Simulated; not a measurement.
# YRu2Si2, PBE: a self-consistent calculation at fixed positions

Program: an electronic-structure code (development build), plane waves with its own PAW datasets. The cell is a known structure type with other elements put in, at an estimated volume. It was generated, and needn't be a real material.

## Input

Lengths are in Å, energies in eV and positions fractional. Keys for the starting density, mixing and convergence are left out.

```yaml
crystal:
  lattice:
    - [0.0, 4.131771, 0.0]
    - [4.131771, 0.0, 0.0]
    - [2.065885, 2.065885, -4.809968]
  atoms:
    - { symbol: "Y", position: [0.0, 0.0, 0.0] }
    - { symbol: Ru, position: [0.75, 0.25, 0.5] }
    - { symbol: Ru, position: [0.25, 0.75, 0.5] }
    - { symbol: Si, position: [0.371, 0.371, 0.258] }
    - { symbol: Si, position: [0.629, 0.629, 0.742] }
kpoints:
  mp_grid: { grid: [5, 5, 4], shift: [0.0, 0.0, 0.5] }
magnetization:
  spin_polarized: false
scf:
  occupations: { method: fermi_dirac }
  lower_state_search: "off"
hamiltonian:
  pseudopotentials: { kind: paw }
  xc: pbe
basis:
  ecutwfc: 420
```

## Result

- Free energy: -16882.1901 eV per cell, -3376.4380 eV per atom (its zero depends on the PAW datasets)
- Energy extrapolated to zero smearing: -16882.1498 eV per cell
- Valence electrons: 51
- k-points at the start of the run: 30
- Spin: not polarised

Electrons near each atom are the smooth valence density's integral over a sphere (radii in Å: Y 1.40, Ru 1.40, Si 1.40). The spheres may overlap, only waves up to 11 Å⁻¹ are summed, and the values aren't ionic charges.

| Atom | Electrons |
|---|---|
| Y 1 | 8.85 |
| Ru 2 | 15.51 |
| Ru 3 | 15.51 |
| Si 4 | 4.02 |
| Si 5 | 4.02 |

Long-wave Fourier components of the smooth valence density, as its integral over the cell times exp(-iG·r), in electrons:

| h k l | d, Å | Re | Im |
|---|---|---|---|
| 0 0 1 | 4.810 | -18.5 | 0.00 |
| 0 1 0 | 3.796 | 4.11 | 0.00 |
| 0 1 1 | 3.796 | 4.12 | 0.00 |
| 1 0 0 | 3.796 | 4.11 | 0.00 |
| 1 0 1 | 3.796 | 4.12 | 0.00 |
| 1 -1 0 | 2.922 | -11.8 | 0.00 |
| 1 1 1 | 2.922 | -11.8 | 0.00 |
| 0 1 2 | 2.533 | 5.12 | 0.00 |
| 0 1 -1 | 2.533 | 5.11 | 0.00 |
| 1 0 2 | 2.533 | 5.12 | 0.00 |
| 1 0 -1 | 2.533 | 5.11 | 0.00 |
| 1 1 0 | 2.497 | 19.9 | 0.00 |
| 1 1 2 | 2.497 | 19.9 | 0.00 |
| 1 -1 1 | 2.497 | 19.9 | 0.00 |

This state isn't known to be the ground state.
